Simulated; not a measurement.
# Ge2I2Na4O8, a composed functional: a self-consistent calculation at fixed positions

Program: an electronic-structure code (development build), plane waves with its own PAW datasets. The cell is a known structure type with other elements put in, then strained and with its atoms displaced. It was generated, and needn't be a real material.

## Input

Lengths are in Å, energies in eV and positions fractional. Keys for the starting density, mixing and convergence are left out.

```yaml
crystal:
  lattice:
    - [7.656294, 0.094697, -0.035096]
    - [0.073892, 5.996861, 0.047006]
    - [-0.019568, 0.044948, 5.688611]
  atoms:
    - { symbol: Ge, position: [0.248887, 0.694455, 0.008901] }
    - { symbol: Ge, position: [0.746757, 0.319846, 0.505777] }
    - { symbol: I, position: [0.001186, 0.188638, 0.005239] }
    - { symbol: I, position: [0.496778, 0.814488, 0.495456] }
    - { symbol: Na, position: [0.250844, 0.314545, 0.48901] }
    - { symbol: Na, position: [0.753761, 0.68376, 0.989574] }
    - { symbol: Na, position: [0.994783, 0.816498, 0.488756] }
    - { symbol: Na, position: [0.498085, 0.175805, 0.99282] }
    - { symbol: O, position: [0.21792, 0.389687, 0.929437] }
    - { symbol: O, position: [0.720808, 0.616753, 0.422049] }
    - { symbol: O, position: [0.276832, 0.704938, 0.326589] }
    - { symbol: O, position: [0.775828, 0.295352, 0.82524] }
    - { symbol: O, position: [0.050788, 0.846487, 0.929945] }
    - { symbol: O, position: [0.549278, 0.14797, 0.417683] }
    - { symbol: O, position: [0.451006, 0.796246, 0.860471] }
    - { symbol: O, position: [0.952123, 0.208933, 0.36905] }
kpoints:
  mp_grid: { grid: [3, 3, 3], shift: [0.0, 0.5, 0.5] }
magnetization:
  spin_polarized: false
scf:
  occupations: { method: fermi_dirac, width: 0.0273 }
  lower_state_search: "off"
hamiltonian:
  pseudopotentials: { kind: paw }
  xc:
    exchange: { pbe: { weight: 1.0, kappa: 0.676, mu: 0.2386 } }
    correlation: lda
basis:
  ecutwfc: 420
```

## Result

- Free energy: -34445.3231 eV per cell, -2152.8327 eV per atom (its zero depends on the PAW datasets)
- Energy extrapolated to zero smearing: -34445.3032 eV per cell
- Valence electrons: 146
- k-points at the start of the run: 14
- Spin: not polarised

Electrons near each atom are the smooth valence density's integral over a sphere (radii in Å: Ge 1.40, I 1.40, Na 1.40, O 0.95). The spheres may overlap, only waves up to 11 Å⁻¹ are summed, and the values aren't ionic charges.

| Atom | Electrons |
|---|---|
| Ge 1 | 14.08 |
| Ge 2 | 13.98 |
| I 3 | 15.22 |
| I 4 | 15.26 |
| Na 5 | 8.24 |
| Na 6 | 8.25 |
| Na 7 | 8.26 |
| Na 8 | 8.29 |
| O 9 | 5.67 |
| O 10 | 5.71 |
| O 11 | 5.75 |
| O 12 | 5.73 |
| O 13 | 5.72 |
| O 14 | 5.68 |
| O 15 | 5.69 |
| O 16 | 5.69 |

Long-wave Fourier components of the smooth valence density, as its integral over the cell times exp(-iG·r), in electrons:

| h k l | d, Å | Re | Im |
|---|---|---|---|
| 1 0 0 | 7.654 | 0.04 | -0.33 |
| 0 1 0 | 5.995 | 0.08 | 0.64 |
| 0 0 1 | 5.688 | 0.09 | -1.75 |
| 1 1 0 | 4.777 | 15.3 | -16.0 |
| 1 -1 0 | 4.664 | -17.1 | 13.6 |
| 1 0 -1 | 4.584 | 19.1 | -16.1 |
| 1 0 1 | 4.547 | 13.5 | -18.8 |
| 0 1 1 | 4.159 | 2.11 | 0.70 |
| 0 1 -1 | 4.094 | -0.56 | 1.48 |
| 2 0 0 | 3.827 | -0.01 | 0.05 |
| 1 1 1 | 3.672 | 5.76 | 5.03 |
| 1 1 -1 | 3.645 | 3.42 | 6.30 |
| 1 -1 -1 | 3.638 | 2.41 | 6.10 |
| 1 -1 1 | 3.576 | 5.36 | 4.44 |

This state isn't known to be the ground state.
